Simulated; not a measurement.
# Br8Pa2, r2SCAN: a self-consistent calculation at fixed positions

Program: an electronic-structure code (development build), plane waves with its own PAW datasets. The cell is a known structure type with other elements put in, at an estimated volume. It was generated, and needn't be a real material.

## Input

Lengths are in Å, energies in eV and positions fractional. Keys for the starting density, mixing and convergence are left out.

```yaml
crystal:
  lattice:
    - [-4.436092, 4.436092, 3.961609]
    - [4.436092, -4.436092, 3.961609]
    - [4.436092, 4.436092, -3.961609]
  atoms:
    - { symbol: Br, position: [0.352, 0.795, 0.557] }
    - { symbol: Br, position: [0.795, 0.738, 0.443] }
    - { symbol: Br, position: [0.738, 0.795, 0.943] }
    - { symbol: Br, position: [0.795, 0.352, 0.057] }
    - { symbol: Br, position: [0.648, 0.205, 0.443] }
    - { symbol: Br, position: [0.205, 0.648, 0.943] }
    - { symbol: Br, position: [0.262, 0.205, 0.057] }
    - { symbol: Br, position: [0.205, 0.262, 0.557] }
    - { symbol: Pa, position: [0.125, 0.875, 0.25] }
    - { symbol: Pa, position: [0.875, 0.125, 0.75] }
kpoints:
  mp_grid: { grid: [3, 3, 3], shift: [0.5, 0.5, 0.5] }
magnetization:
  spin_polarized: false
scf:
  occupations: { method: cold, width: 0.2801 }
  lower_state_search: "off"
hamiltonian:
  pseudopotentials: { kind: paw }
  xc: r2scan
basis:
  ecutwfc: 500
```

## Result

- Free energy: -49674.1627 eV per cell, -4967.4163 eV per atom (its zero depends on the PAW datasets)
- Energy extrapolated to zero smearing: -49674.0463 eV per cell
- Valence electrons: 82
- k-points at the start of the run: 6
- Spin: not polarised

Electrons near each atom are the smooth valence density's integral over a sphere (radii in Å: Br 1.40, Pa 1.40). The spheres may overlap, only waves up to 11 Å⁻¹ are summed, and the values aren't ionic charges.

| Atom | Electrons |
|---|---|
| Br 1 | 6.15 |
| Br 2 | 6.15 |
| Br 3 | 6.15 |
| Br 4 | 6.15 |
| Br 5 | 6.15 |
| Br 6 | 6.15 |
| Br 7 | 6.15 |
| Br 8 | 6.15 |
| Pa 9 | 9.58 |
| Pa 10 | 9.58 |

Long-wave Fourier components of the smooth valence density, as its integral over the cell times exp(-iG·r), in electrons:

| h k l | d, Å | Re | Im |
|---|---|---|---|
| 0 1 0 | 5.910 | 12.1 | 0.00 |
| 0 1 -1 | 5.910 | -12.1 | 0.00 |
| 1 0 0 | 5.910 | 12.1 | 0.00 |
| 1 0 -1 | 5.910 | 12.1 | 0.00 |
| 1 -1 1 | 4.436 | -19.6 | 0.00 |
| 1 -1 -1 | 4.436 | 19.6 | 0.00 |
| 1 -2 0 | 3.548 | -0.33 | 0.00 |
| 0 1 1 | 3.548 | 0.33 | 0.00 |
| 1 0 1 | 3.548 | -0.33 | 0.00 |
| 1 0 -2 | 3.548 | -0.33 | 0.00 |
| 1 -2 1 | 3.548 | -0.33 | 0.00 |
| 2 -1 0 | 3.548 | -0.33 | 0.00 |
| 2 -1 -1 | 3.548 | 0.33 | 0.00 |
| 0 1 -2 | 3.548 | -0.33 | 0.00 |

This state isn't known to be the ground state.
